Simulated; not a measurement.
# As3Ag3Ca3, a composed functional: a self-consistent calculation at fixed positions

Program: an electronic-structure code (development build), plane waves with its own PAW datasets. The cell is a known structure type with other elements put in, at an estimated volume. It was generated, and needn't be a real material.

## Input

Lengths are in Å, energies in eV and positions fractional. Keys for the starting density, mixing and convergence are left out.

```yaml
crystal:
  lattice:
    - [7.196946, 0.0, 0.0]
    - [-3.598473, 6.232739, 0.0]
    - [0.0, 0.0, 4.264025]
  atoms:
    - { symbol: As, position: [0.3333, 0.6667, 0.0] }
    - { symbol: As, position: [0.6667, 0.3333, 0.0] }
    - { symbol: Ag, position: [0.2505, 0.0, 0.0] }
    - { symbol: Ag, position: [0.7495, 0.7495, 0.0] }
    - { symbol: Ag, position: [0.0, 0.2505, 0.0] }
    - { symbol: Ca, position: [0.5871, 0.0, 0.5] }
    - { symbol: Ca, position: [0.4129, 0.4129, 0.5] }
    - { symbol: Ca, position: [0.0, 0.5871, 0.5] }
    - { symbol: As, position: [0.0, 0.0, 0.5] }
kpoints:
  mp_grid: { grid: [3, 3, 4], shift: [0.0, 0.0, 0.0] }
magnetization:
  spin_polarized: false
scf:
  occupations: { method: cold, width: 0.0468 }
  lower_state_search: "off"
hamiltonian:
  pseudopotentials: { kind: paw }
  xc: { exchange: rpbe, correlation: lda }
basis:
  ecutwfc: 420
```

## Result

- Free energy: -43185.8707 eV per cell, -4798.4301 eV per atom (its zero depends on the PAW datasets)
- Energy extrapolated to zero smearing: -43185.8707 eV per cell
- Valence electrons: 132
- k-points at the start of the run: 12
- Spin: not polarised

Electrons near each atom are the smooth valence density's integral over a sphere (radii in Å: As 1.40, Ag 1.40, Ca 1.40). The spheres may overlap, only waves up to 11 Å⁻¹ are summed, and the values aren't ionic charges.

| Atom | Electrons |
|---|---|
| As 1 | 14.23 |
| As 2 | 14.23 |
| Ag 3 | 18.11 |
| Ag 4 | 18.11 |
| Ag 5 | 18.11 |
| Ca 6 | 8.49 |
| Ca 7 | 8.49 |
| Ca 8 | 8.49 |
| As 9 | 14.19 |

Long-wave Fourier components of the smooth valence density, as its integral over the cell times exp(-iG·r), in electrons:

| h k l | d, Å | Re | Im |
|---|---|---|---|
| 1 0 0 | 6.233 | 11.1 | 0.00 |
| 0 1 0 | 6.233 | 11.1 | 0.00 |
| 1 -1 0 | 6.233 | 11.0 | 0.00 |
| 0 0 1 | 4.264 | 36.9 | 0.00 |
| 1 1 0 | 3.599 | 11.6 | -16.0 |
| 2 -1 0 | 3.599 | 11.6 | 16.0 |
| 1 -2 0 | 3.599 | 11.6 | -16.0 |
| 0 1 1 | 3.519 | -3.95 | 0.00 |
| 0 1 -1 | 3.519 | -3.95 | 0.00 |
| 1 0 1 | 3.519 | -3.95 | 0.00 |
| 1 0 -1 | 3.519 | -3.95 | 0.00 |
| 1 -1 1 | 3.519 | -3.96 | 0.00 |
| 1 -1 -1 | 3.519 | -3.96 | 0.00 |
| 2 0 0 | 3.116 | -2.03 | 0.00 |

This state isn't known to be the ground state.
